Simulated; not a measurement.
# I2O4Sr2Bi2, PBE: a self-consistent calculation at fixed positions

Program: an electronic-structure code (development build), plane waves with its own PAW datasets. The cell matches entry 1533335 of the Crystallography Open Database, at 1.023 times its volume per atom.

## Input

Lengths are in Å, energies in eV and positions fractional. Keys for the starting density, mixing and convergence are left out.

```yaml
crystal:
  lattice:
    - [5.917571, 0.0, 0.0]
    - [2.958785, -6.81937, 0.0]
    - [0.0, 0.0, -5.780522]
  atoms:
    - { symbol: I, position: [0.7445, 0.511, 0.75] }
    - { symbol: I, position: [0.2555, 0.489, 0.25] }
    - { symbol: O, position: [0.247, 0.0, 0.0] }
    - { symbol: O, position: [0.753, 0.0, 0.5] }
    - { symbol: O, position: [0.753, 0.0, 0.0] }
    - { symbol: O, position: [0.247, 0.0, 0.5] }
    - { symbol: Sr, position: [0.405, 0.19, 0.75] }
    - { symbol: Sr, position: [0.595, 0.81, 0.25] }
    - { symbol: Bi, position: [0.0739, 0.8522, 0.75] }
    - { symbol: Bi, position: [0.9261, 0.1478, 0.25] }
kpoints:
  mp_grid: { grid: [4, 3, 3], shift: [0.5, 0.0, 0.0] }
magnetization:
  spin_polarized: false
scf:
  occupations: { method: fermi_dirac, width: 0.0467 }
  lower_state_search: "off"
hamiltonian:
  pseudopotentials: { kind: paw }
  xc: pbe
basis:
  ecutwfc: 420
```

## Result

- Free energy: -49185.3223 eV per cell, -4918.5322 eV per atom (its zero depends on the PAW datasets)
- Energy extrapolated to zero smearing: -49185.3223 eV per cell
- Valence electrons: 108
- k-points at the start of the run: 12
- Spin: not polarised

Electrons near each atom are the smooth valence density's integral over a sphere (radii in Å: I 1.40, O 0.95, Sr 1.40, Bi 1.40). The spheres may overlap, only waves up to 11 Å⁻¹ are summed, and the values aren't ionic charges.

| Atom | Electrons |
|---|---|
| I 1 | 15.14 |
| I 2 | 15.14 |
| O 3 | 5.64 |
| O 4 | 5.64 |
| O 5 | 5.64 |
| O 6 | 5.64 |
| Sr 7 | 8.11 |
| Sr 8 | 8.11 |
| Bi 9 | 12.68 |
| Bi 10 | 12.68 |

Long-wave Fourier components of the smooth valence density, as its integral over the cell times exp(-iG·r), in electrons:

| h k l | d, Å | Re | Im |
|---|---|---|---|
| 0 1 0 | 6.819 | 14.2 | 0.00 |
| 1 0 0 | 5.429 | 8.12 | 0.00 |
| 1 1 0 | 5.429 | 8.12 | 0.00 |
| 0 1 1 | 4.410 | -6.57 | 0.00 |
| 0 1 -1 | 4.410 | 6.57 | 0.00 |
| 1 0 1 | 3.957 | -9.02 | 0.00 |
| 1 0 -1 | 3.957 | 9.02 | 0.00 |
| 1 1 1 | 3.957 | 9.02 | 0.00 |
| 1 1 -1 | 3.957 | -9.02 | 0.00 |
| 1 2 0 | 3.605 | 8.32 | 0.00 |
| 1 -1 0 | 3.605 | 8.32 | 0.00 |
| 0 2 0 | 3.410 | 28.9 | 0.00 |
| 1 2 1 | 3.059 | -45.6 | 0.00 |
| 1 2 -1 | 3.059 | 45.6 | 0.00 |

This state isn't known to be the ground state.
